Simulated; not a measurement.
# AuOK3, PBE: a self-consistent calculation at fixed positions

Program: an electronic-structure code (development build), plane waves with its own PAW datasets. The cell is a slab in vacuum. It was generated, and needn't be a real material.

## Input

Lengths are in Å, energies in eV and positions fractional. Keys for the starting density, mixing and convergence are left out.

```yaml
crystal:
  lattice:
    - [5.249615, 0.0, 0.0]
    - [-0.037668, 5.209516, 0.0]
    - [0.0, 0.0, 20.42061867]
  atoms:
    - { symbol: Au, position: [0.018346, 0.013828, 0.56785641] }
    - { symbol: O, position: [0.491113, 0.511068, 0.43669647] }
    - { symbol: K, position: [0.500537, 0.459642, 0.56378617] }
    - { symbol: K, position: [0.00022, 0.501333, 0.4342609] }
    - { symbol: K, position: [0.464719, 0.014212, 0.43214359] }
kpoints:
  mp_grid: { grid: [4, 4, 1], shift: [0.5, 0.0, 0.0] }
magnetization:
  spin_polarized: false
scf:
  occupations: { method: fermi_dirac }
hamiltonian:
  pseudopotentials: { kind: paw }
  xc: pbe
basis:
  ecutwfc: 420
efield:
  axis: 3
  dipole_correction: true
```

## Result

- Free energy: -18330.6399 eV per cell, -3666.1280 eV per atom (its zero depends on the PAW datasets)
- Energy extrapolated to zero smearing: -18330.6378 eV per cell
- Valence electrons: 52
- k-points at the start of the run: 8
- Spin: not polarised

Electrons near each atom are the smooth valence density's integral over a sphere (radii in Å: Au 1.40, O 0.95, K 1.40). The spheres may overlap, only waves up to 11 Å⁻¹ are summed, and the values aren't ionic charges.

| Atom | Electrons |
|---|---|
| Au 1 | 17.74 |
| O 2 | 5.51 |
| K 3 | 7.84 |
| K 4 | 7.87 |
| K 5 | 7.88 |

Long-wave Fourier components of the smooth valence density, as its integral over the cell times exp(-iG·r), in electrons:

| h k l | d, Å | Re | Im |
|---|---|---|---|
| 0 0 1 | 20.421 | -47.0 | 1.71 |
| 0 0 2 | 10.210 | 33.4 | -2.95 |
| 0 0 3 | 6.807 | -14.9 | 3.41 |
| 1 0 0 | 5.250 | 3.21 | -3.76 |
| 0 1 0 | 5.210 | 3.27 | -3.34 |
| 0 0 4 | 5.105 | -3.91 | -3.06 |
| 1 0 1 | 5.084 | -2.80 | 9.71 |
| 1 0 -1 | 5.084 | -2.79 | -2.93 |
| 0 1 1 | 5.048 | -1.58 | 9.34 |
| 0 1 -1 | 5.048 | -3.98 | -3.30 |
| 1 0 2 | 4.669 | 1.70 | -13.5 |
| 1 0 -2 | 4.669 | 1.67 | 8.70 |
| 0 1 2 | 4.640 | -0.66 | -13.3 |
| 0 1 -2 | 4.640 | 3.60 | 9.00 |

This state isn't known to be the ground state.
